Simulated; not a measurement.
# Br8Pa2, PBE: a self-consistent calculation at fixed positions

Program: an electronic-structure code (development build), plane waves with its own PAW datasets. The cell matches entry 1527192 of the Crystallography Open Database, at 1.048 times its volume per atom.

## Input

Lengths are in Å, energies in eV and positions fractional. Keys for the starting density, mixing and convergence are left out.

```yaml
crystal:
  lattice:
    - [-4.481915, 4.481915, 4.041546]
    - [4.481915, -4.481915, 4.041546]
    - [4.481915, 4.481915, -4.041546]
  atoms:
    - { symbol: Br, position: [0.361, 0.804, 0.557] }
    - { symbol: Br, position: [0.804, 0.747, 0.443] }
    - { symbol: Br, position: [0.747, 0.804, 0.943] }
    - { symbol: Br, position: [0.804, 0.361, 0.057] }
    - { symbol: Br, position: [0.639, 0.196, 0.443] }
    - { symbol: Br, position: [0.196, 0.639, 0.943] }
    - { symbol: Br, position: [0.253, 0.196, 0.057] }
    - { symbol: Br, position: [0.196, 0.253, 0.557] }
    - { symbol: Pa, position: [0.125, 0.875, 0.25] }
    - { symbol: Pa, position: [0.875, 0.125, 0.75] }
kpoints:
  mp_grid: { grid: [3, 3, 3], shift: [0.5, 0.5, 0.5] }
magnetization:
  spin_polarized: false
scf:
  occupations: { method: fermi_dirac }
  lower_state_search: "off"
hamiltonian:
  pseudopotentials: { kind: paw }
  xc: pbe
basis:
  ecutwfc: 420
```

## Result

- Free energy: -49575.3788 eV per cell, -4957.5379 eV per atom (its zero depends on the PAW datasets)
- Energy extrapolated to zero smearing: -49575.0742 eV per cell
- Valence electrons: 82
- k-points at the start of the run: 6
- Spin: not polarised

Electrons near each atom are the smooth valence density's integral over a sphere (radii in Å: Br 1.40, Pa 1.40). The spheres may overlap, only waves up to 11 Å⁻¹ are summed, and the values aren't ionic charges.

| Atom | Electrons |
|---|---|
| Br 1 | 6.11 |
| Br 2 | 6.11 |
| Br 3 | 6.11 |
| Br 4 | 6.11 |
| Br 5 | 6.11 |
| Br 6 | 6.11 |
| Br 7 | 6.11 |
| Br 8 | 6.11 |
| Pa 9 | 9.61 |
| Pa 10 | 9.61 |

Long-wave Fourier components of the smooth valence density, as its integral over the cell times exp(-iG·r), in electrons:

| h k l | d, Å | Re | Im |
|---|---|---|---|
| 0 1 0 | 6.003 | 13.6 | 0.00 |
| 0 1 -1 | 6.003 | -13.6 | 0.00 |
| 1 0 0 | 6.003 | 13.6 | 0.00 |
| 1 0 -1 | 6.003 | 13.6 | 0.00 |
| 1 -1 1 | 4.482 | -19.9 | 0.00 |
| 1 -1 -1 | 4.482 | 19.9 | 0.00 |
| 0 1 1 | 3.591 | -0.13 | 0.00 |
| 0 1 -2 | 3.591 | 0.13 | 0.00 |
| 1 0 1 | 3.591 | 0.13 | 0.00 |
| 1 0 -2 | 3.591 | 0.13 | 0.00 |
| 1 -2 0 | 3.591 | 0.13 | 0.00 |
| 1 -2 1 | 3.591 | 0.13 | 0.00 |
| 2 -1 0 | 3.591 | 0.13 | 0.00 |
| 2 -1 -1 | 3.591 | -0.13 | 0.00 |

This state isn't known to be the ground state.
